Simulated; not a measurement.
# HgO2CaCl2, r2SCAN: a self-consistent calculation at fixed positions

Program: an electronic-structure code (development build), plane waves with its own PAW datasets. The cell is a crystal's, with a point defect. It was generated, and needn't be a real material.

## Input

Lengths are in Å, energies in eV and positions fractional. Keys for the starting density, mixing and convergence are left out.

```yaml
crystal:
  lattice:
    - [-0.019931, 3.963675, -0.005016]
    - [3.958894, -0.019931, 0.013256]
    - [1.943808, 1.981586, -7.620541]
  atoms:
    - { symbol: Hg, position: [0.975197, 0.041544, 0.969977] }
    - { symbol: O, position: [0.457186, 0.978838, 0.010756] }
    - { symbol: O, position: [0.980205, 0.478271, 0.009623] }
    - { symbol: Ca, position: [0.414789, 0.392542, 0.222426] }
    - { symbol: Cl, position: [0.263788, 0.173108, 0.589092] }
    - { symbol: Cl, position: [0.88203, 0.820197, 0.355214] }
kpoints:
  mp_grid: { grid: [5, 5, 3], shift: [0.5, 0.5, 0.5] }
magnetization:
  spin_polarized: false
scf:
  occupations: { method: fermi_dirac }
  lower_state_search: "off"
hamiltonian:
  pseudopotentials: { kind: paw }
  xc: r2scan
total_charge: 1
basis:
  ecutwfc: 500
```

## Result

- Free energy: -18958.5546 eV per cell, -3159.7591 eV per atom (its zero depends on the PAW datasets)
- Energy extrapolated to zero smearing: -18958.4333 eV per cell
- Valence electrons: 55
- k-points at the start of the run: 38
- Spin: not polarised

Electrons near each atom are the smooth valence density's integral over a sphere (radii in Å: Hg 1.40, O 0.95, Ca 1.40, Cl 1.28). The spheres may overlap, only waves up to 11 Å⁻¹ are summed, and the values aren't ionic charges.

| Atom | Electrons |
|---|---|
| Hg 1 | 18.95 |
| O 2 | 5.60 |
| O 3 | 5.68 |
| Ca 4 | 8.33 |
| Cl 5 | 5.88 |
| Cl 6 | 6.07 |

Long-wave Fourier components of the smooth valence density, as its integral over the cell times exp(-iG·r), in electrons:

| h k l | d, Å | Re | Im |
|---|---|---|---|
| 0 0 1 | 7.625 | 21.7 | -7.51 |
| 1 0 1 | 3.838 | 12.4 | 8.25 |
| 0 1 0 | 3.838 | 12.8 | -7.73 |
| 1 0 0 | 3.834 | 11.7 | -3.25 |
| 0 1 1 | 3.825 | 11.8 | 3.68 |
| 0 0 2 | 3.812 | 17.9 | 2.06 |
| 0 1 -1 | 3.133 | 7.55 | -9.49 |
| 1 0 2 | 3.129 | 8.21 | 11.0 |
| 1 0 -1 | 3.122 | 9.64 | -2.56 |
| 0 1 2 | 3.113 | 9.80 | 4.03 |
| 1 -1 0 | 2.815 | 13.0 | 0.65 |
| 1 1 1 | 2.787 | 14.5 | -3.84 |
| 1 -1 1 | 2.647 | -2.47 | 2.42 |
| 1 -1 -1 | 2.635 | 0.80 | 8.98 |

This state isn't known to be the ground state.
